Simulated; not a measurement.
# YRhPdSi2, HSE06: a self-consistent calculation at fixed positions

Program: an electronic-structure code (development build), plane waves with its own PAW datasets. The cell is a crystal's, with a point defect. It was generated, and needn't be a real material.

## Input

Lengths are in Å, energies in eV and positions fractional. Keys for the starting density, mixing and convergence are left out.

```yaml
crystal:
  lattice:
    - [-0.05282, 4.086058, 0.074464]
    - [4.125486, -0.05282, 0.043886]
    - [1.983978, 1.927786, -4.939928]
  atoms:
    - { symbol: "Y", position: [0.004024, 0.010963, 0.004909] }
    - { symbol: Rh, position: [0.723902, 0.253759, 0.501023], spin: 1.0 }
    - { symbol: Pd, position: [0.25334, 0.746039, 0.506681], spin: 1.0 }
    - { symbol: Si, position: [0.388058, 0.365902, 0.254848] }
    - { symbol: Si, position: [0.635764, 0.633118, 0.727338] }
kpoints:
  mp_grid: { grid: [5, 5, 4], shift: [0, 0, 0] }
magnetization:
  spin_polarized: true
scf:
  occupations: { method: fermi_dirac, width: 0.0194 }
hamiltonian:
  pseudopotentials: { kind: paw }
  xc: hse06
basis:
  ecutwfc: 420
```

## Result

- Free energy: -18508.7753 eV per cell, -3701.7551 eV per atom (its zero depends on the PAW datasets)
- Energy extrapolated to zero smearing: -18508.7747 eV per cell
- Valence electrons: 54
- k-points at the start of the run: 51
- Spin: collinear, with every site's spin moment under 0.01 μB

Electrons near each atom are the smooth valence density's integral over a sphere (radii in Å: Y 1.40, Rh 1.40, Pd 1.40, Si 1.40). The spheres may overlap, only waves up to 11 Å⁻¹ are summed, and the values aren't ionic charges.

| Atom | Electrons |
|---|---|
| Y 1 | 8.76 |
| Rh 2 | 16.72 |
| Pd 3 | 17.78 |
| Si 4 | 3.82 |
| Si 5 | 3.92 |

Long-wave Fourier components of the smooth valence density, as its integral over the cell times exp(-iG·r), in electrons:

| h k l | d, Å | Re | Im |
|---|---|---|---|
| 0 0 1 | 4.996 | -21.9 | 0.46 |
| 0 1 0 | 3.841 | 3.52 | 0.44 |
| 1 0 0 | 3.829 | 1.62 | -1.07 |
| 0 1 1 | 3.783 | 4.22 | -1.73 |
| 1 0 1 | 3.732 | 7.09 | 0.72 |
| 1 -1 0 | 2.940 | -14.9 | -1.42 |
| 1 1 1 | 2.864 | -14.9 | -1.60 |
| 1 0 -1 | 2.628 | 6.79 | 0.93 |
| 0 1 -1 | 2.619 | 6.30 | -1.11 |
| 0 1 2 | 2.564 | 5.39 | 0.44 |
| 1 -1 -1 | 2.546 | 23.1 | 2.07 |
| 1 0 2 | 2.536 | 2.63 | -1.29 |
| 1 1 0 | 2.530 | 23.0 | 0.94 |
| 1 -1 1 | 2.522 | 22.7 | 0.84 |

This state isn't known to be the ground state.
